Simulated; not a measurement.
# YAs2Pt2, a composed functional: a self-consistent calculation at fixed positions

Program: an electronic-structure code (development build), plane waves with its own PAW datasets. The cell is a known structure type with other elements put in, then strained and with its atoms displaced. It was generated, and needn't be a real material.

## Input

Lengths are in Å, energies in eV and positions fractional. Keys for the starting density, mixing and convergence are left out.

```yaml
crystal:
  lattice:
    - [-0.026042, 4.285898, -0.003025]
    - [4.279179, -0.026042, -0.014043]
    - [2.14313, 2.133495, -5.012195]
  atoms:
    - { symbol: "Y", position: [0.990401, 0.027487, 0.007695] }
    - { symbol: As, position: [0.386986, 0.385745, 0.274919] }
    - { symbol: As, position: [0.666857, 0.641986, 0.749101] }
    - { symbol: Pt, position: [0.761986, 0.253602, 0.450914] }
    - { symbol: Pt, position: [0.187784, 0.746022, 0.534728] }
kpoints:
  mp_grid: { grid: [5, 5, 4], shift: [0.5, 0.0, 0.0] }
magnetization:
  spin_polarized: false
scf:
  occupations: { method: fermi_dirac }
  lower_state_search: "off"
hamiltonian:
  pseudopotentials: { kind: paw }
  xc: { exchange: r2scan, correlation: pbe }
basis:
  ecutwfc: 500
```

## Result

- Free energy: -38659.0857 eV per cell, -7731.8171 eV per atom (its zero depends on the PAW datasets)
- Energy extrapolated to zero smearing: -38659.0553 eV per cell
- Valence electrons: 77
- k-points at the start of the run: 51
- Spin: not polarised

Electrons near each atom are the smooth valence density's integral over a sphere (radii in Å: Y 1.40, As 1.40, Pt 1.40). The spheres may overlap, only waves up to 11 Å⁻¹ are summed, and the values aren't ionic charges.

| Atom | Electrons |
|---|---|
| Y 1 | 8.76 |
| As 2 | 14.78 |
| As 3 | 14.89 |
| Pt 4 | 17.45 |
| Pt 5 | 17.54 |

Long-wave Fourier components of the smooth valence density, as its integral over the cell times exp(-iG·r), in electrons:

| h k l | d, Å | Re | Im |
|---|---|---|---|
| 0 0 1 | 5.004 | -22.8 | -1.53 |
| 0 1 1 | 3.944 | -15.0 | 0.69 |
| 1 0 1 | 3.942 | -8.62 | 4.25 |
| 1 0 0 | 3.938 | -1.80 | 3.90 |
| 0 1 0 | 3.925 | -10.1 | 0.23 |
| 1 -1 0 | 3.047 | 3.84 | -3.86 |
| 1 1 1 | 3.010 | 2.63 | -12.0 |
| 0 1 2 | 2.639 | 27.7 | -3.76 |
| 1 0 2 | 2.634 | 12.0 | -5.85 |
| 1 0 -1 | 2.630 | 10.1 | -1.89 |
| 0 1 -1 | 2.622 | 23.9 | -0.91 |
| 1 -1 -1 | 2.606 | 18.0 | 3.18 |
| 1 -1 1 | 2.598 | 22.5 | 4.67 |
| 1 1 2 | 2.586 | 20.8 | 4.03 |

This state isn't known to be the ground state.
